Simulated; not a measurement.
# Ho4Ga4Ge4, PBE: a self-consistent calculation at fixed positions

Program: an electronic-structure code (development build), plane waves with its own PAW datasets. The cell is a known structure type with other elements put in, then strained and with its atoms displaced. It was generated, and needn't be a real material.

## Input

Lengths are in Å, energies in eV and positions fractional. Keys for the starting density, mixing and convergence are left out.

```yaml
crystal:
  lattice:
    - [2.010111, 3.577615, 0.041222]
    - [-2.010821, 3.578025, -0.001638]
    - [0.181313, 0.096682, 17.51615]
  atoms:
    - { symbol: Ho, position: [0.017329, 0.981097, 0.998804] }
    - { symbol: Ho, position: [0.973267, 0.023846, 0.504232] }
    - { symbol: Ho, position: [0.984807, 0.031718, 0.256613] }
    - { symbol: Ho, position: [0.974069, 0.025364, 0.756031] }
    - { symbol: Ga, position: [0.65801, 0.686249, 0.147172] }
    - { symbol: Ga, position: [0.318609, 0.329767, 0.641344] }
    - { symbol: Ga, position: [0.670118, 0.671126, 0.355904] }
    - { symbol: Ga, position: [0.338328, 0.346219, 0.848891] }
    - { symbol: Ge, position: [0.313386, 0.3341, 0.111397] }
    - { symbol: Ge, position: [0.670978, 0.650882, 0.624205] }
    - { symbol: Ge, position: [0.327081, 0.335501, 0.383023] }
    - { symbol: Ge, position: [0.651063, 0.679734, 0.886601] }
kpoints:
  mp_grid: { grid: [5, 5, 1], shift: [0.5, 0.0, 0.0] }
magnetization:
  spin_polarized: false
scf:
  occupations: { method: fermi_dirac }
  lower_state_search: "off"
hamiltonian:
  pseudopotentials: { kind: paw }
  xc: pbe
basis:
  ecutwfc: 420
```

## Result

- Free energy: -77586.7845 eV per cell, -6465.5654 eV per atom (its zero depends on the PAW datasets)
- Energy extrapolated to zero smearing: -77585.4053 eV per cell
- Valence electrons: 192
- k-points at the start of the run: 13
- Spin: not polarised

Electrons near each atom are the smooth valence density's integral over a sphere (radii in Å: Ho 1.40, Ga 1.40, Ge 1.40). The spheres may overlap, only waves up to 11 Å⁻¹ are summed, and the values aren't ionic charges.

| Atom | Electrons |
|---|---|
| Ho 1 | 18.94 |
| Ho 2 | 18.93 |
| Ho 3 | 18.99 |
| Ho 4 | 19.03 |
| Ga 5 | 12.30 |
| Ga 6 | 12.36 |
| Ga 7 | 12.36 |
| Ga 8 | 12.34 |
| Ge 9 | 13.14 |
| Ge 10 | 13.21 |
| Ge 11 | 13.19 |
| Ge 12 | 13.16 |

Long-wave Fourier components of the smooth valence density, as its integral over the cell times exp(-iG·r), in electrons:

| h k l | d, Å | Re | Im |
|---|---|---|---|
| 0 0 1 | 17.512 | 0.07 | 1.35 |
| 0 0 2 | 8.756 | -7.11 | 2.10 |
| 0 0 3 | 5.838 | 2.26 | 0.22 |
| 0 0 4 | 4.378 | -15.6 | -6.60 |
| 1 1 0 | 3.578 | 17.6 | -1.90 |
| 1 1 1 | 3.513 | -4.05 | 2.55 |
| 0 1 0 | 3.506 | 18.7 | -4.88 |
| 1 0 0 | 3.504 | 19.5 | 3.09 |
| 0 0 5 | 3.502 | 1.01 | 0.28 |
| 1 1 -1 | 3.498 | 4.02 | -2.68 |
| 1 0 1 | 3.452 | 0.24 | -4.89 |
| 0 1 -1 | 3.446 | -1.44 | 6.82 |
| 0 1 1 | 3.429 | 3.88 | 4.66 |
| 1 0 -1 | 3.421 | -2.71 | -3.61 |

This state isn't known to be the ground state.
